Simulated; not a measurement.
# HgSe, a composed functional: a self-consistent calculation at fixed positions

Program: an electronic-structure code (development build), plane waves with its own PAW datasets. The cell is a known structure type with other elements put in, at an estimated volume. It was generated, and needn't be a real material.

## Input

Lengths are in Å, energies in eV and positions fractional. Keys for the starting density, mixing and convergence are left out.

```yaml
crystal:
  lattice:
    - [0.0, 2.962409, 2.962409]
    - [2.962409, 0.0, 2.962409]
    - [2.962409, 2.962409, 0.0]
  atoms:
    - { symbol: Hg, position: [0.0, 0.0, 0.0] }
    - { symbol: Se, position: [0.5, 0.5, 0.5] }
kpoints:
  mp_grid: { grid: [5, 5, 5], shift: [0.0, 0.0, 0.0] }
magnetization:
  spin_polarized: false
scf:
  occupations: { method: cold, width: 0.1376 }
  lower_state_search: "off"
hamiltonian:
  pseudopotentials: { kind: paw }
  xc:
    exchange: { pbe: { weight: 1.0, kappa: 0.681, mu: 0.1588 } }
    correlation: pbesol
basis:
  ecutwfc: 420
```

## Result

- Free energy: -19168.3516 eV per cell, -9584.1758 eV per atom (its zero depends on the PAW datasets)
- Energy extrapolated to zero smearing: -19168.3479 eV per cell
- Valence electrons: 36
- k-points at the start of the run: 10
- Spin: not polarised

Electrons near each atom are the smooth valence density's integral over a sphere (radii in Å: Hg 1.40, Se 1.40). The spheres may overlap, only waves up to 11 Å⁻¹ are summed, and the values aren't ionic charges.

| Atom | Electrons |
|---|---|
| Hg 1 | 18.39 |
| Se 2 | 14.82 |

Long-wave Fourier components of the smooth valence density, as its integral over the cell times exp(-iG·r), in electrons:

| h k l | d, Å | Re | Im |
|---|---|---|---|
| 0 0 1 | 3.421 | 2.04 | 0.00 |
| 0 1 0 | 3.421 | 2.04 | 0.00 |
| 1 0 0 | 3.421 | 2.04 | 0.00 |
| 1 1 1 | 3.421 | 2.04 | 0.00 |
| 0 1 1 | 2.962 | 23.1 | 0.00 |
| 1 0 1 | 2.962 | 23.1 | 0.00 |
| 1 1 0 | 2.962 | 23.1 | 0.00 |
| 0 1 -1 | 2.095 | 16.5 | 0.00 |
| 1 0 -1 | 2.095 | 16.5 | 0.00 |
| 1 1 2 | 2.095 | 16.5 | 0.00 |
| 1 2 1 | 2.095 | 16.5 | 0.00 |
| 1 -1 0 | 2.095 | 16.5 | 0.00 |
| 2 1 1 | 2.095 | 16.5 | 0.00 |
| 0 1 2 | 1.786 | -0.50 | 0.00 |

This state isn't known to be the ground state.
